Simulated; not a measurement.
# CeNi, PBE: a self-consistent calculation at fixed positions

Program: an electronic-structure code (development build), plane waves with its own PAW datasets. The cell is a known structure type with other elements put in, at an estimated volume. It was generated, and needn't be a real material.

## Input

Lengths are in Å, energies in eV and positions fractional. Keys for the starting density, mixing and convergence are left out.

```yaml
crystal:
  lattice:
    - [3.43022654, 0.0, 0.0]
    - [0.0, 3.43022654, 0.0]
    - [0.0, 0.0, 3.43022654]
  atoms:
    - { symbol: Ce, position: [0.0, 0.0, 0.0] }
    - { symbol: Ni, position: [0.5, 0.5, 0.5] }
kpoints:
  mp_grid: { grid: [5, 5, 5], shift: [0.0, 0.0, 0.0] }
magnetization:
  spin_polarized: true
scf:
  occupations: { method: cold, width: 0.1576 }
hamiltonian:
  pseudopotentials: { kind: paw }
  xc: pbe
basis:
  ecutwfc: 420
```

## Result

- Free energy: -12415.7415 eV per cell, -6207.8708 eV per atom (its zero depends on the PAW datasets)
- Energy extrapolated to zero smearing: -12415.7412 eV per cell
- Valence electrons: 30
- k-points at the start of the run: 10
- Spin: collinear, with every site's spin moment under 0.01 μB

Electrons near each atom are the smooth valence density's integral over a sphere (radii in Å: Ce 1.40, Ni 1.38). The spheres may overlap, only waves up to 11 Å⁻¹ are summed, and the values aren't ionic charges.

| Atom | Electrons |
|---|---|
| Ce 1 | 9.42 |
| Ni 2 | 17.59 |

Long-wave Fourier components of the smooth valence density, as the integral over the cell of the density times exp(-iG·r), in electrons:

| h k l | d, Å | Re | Im |
|---|---|---|---|
| 0 0 1 | 3.430 | -8.89 | 0.00 |
| 0 1 0 | 3.430 | -8.89 | 0.00 |
| 1 0 0 | 3.430 | -8.89 | 0.00 |
| 0 1 1 | 2.425 | 14.9 | 0.00 |
| 0 1 -1 | 2.425 | 14.9 | 0.00 |
| 1 0 1 | 2.425 | 14.9 | 0.00 |
| 1 0 -1 | 2.425 | 14.9 | 0.00 |
| 1 1 0 | 2.425 | 14.9 | 0.00 |
| 1 -1 0 | 2.425 | 14.9 | 0.00 |
| 1 1 1 | 1.980 | -8.81 | 0.00 |
| 1 1 -1 | 1.980 | -8.81 | 0.00 |
| 1 -1 1 | 1.980 | -8.81 | 0.00 |
| 1 -1 -1 | 1.980 | -8.81 | 0.00 |
| 0 0 2 | 1.715 | 9.55 | 0.00 |

This state isn't known to be the ground state. An open f shell has many self-consistent states, and a run often ends in a higher one.
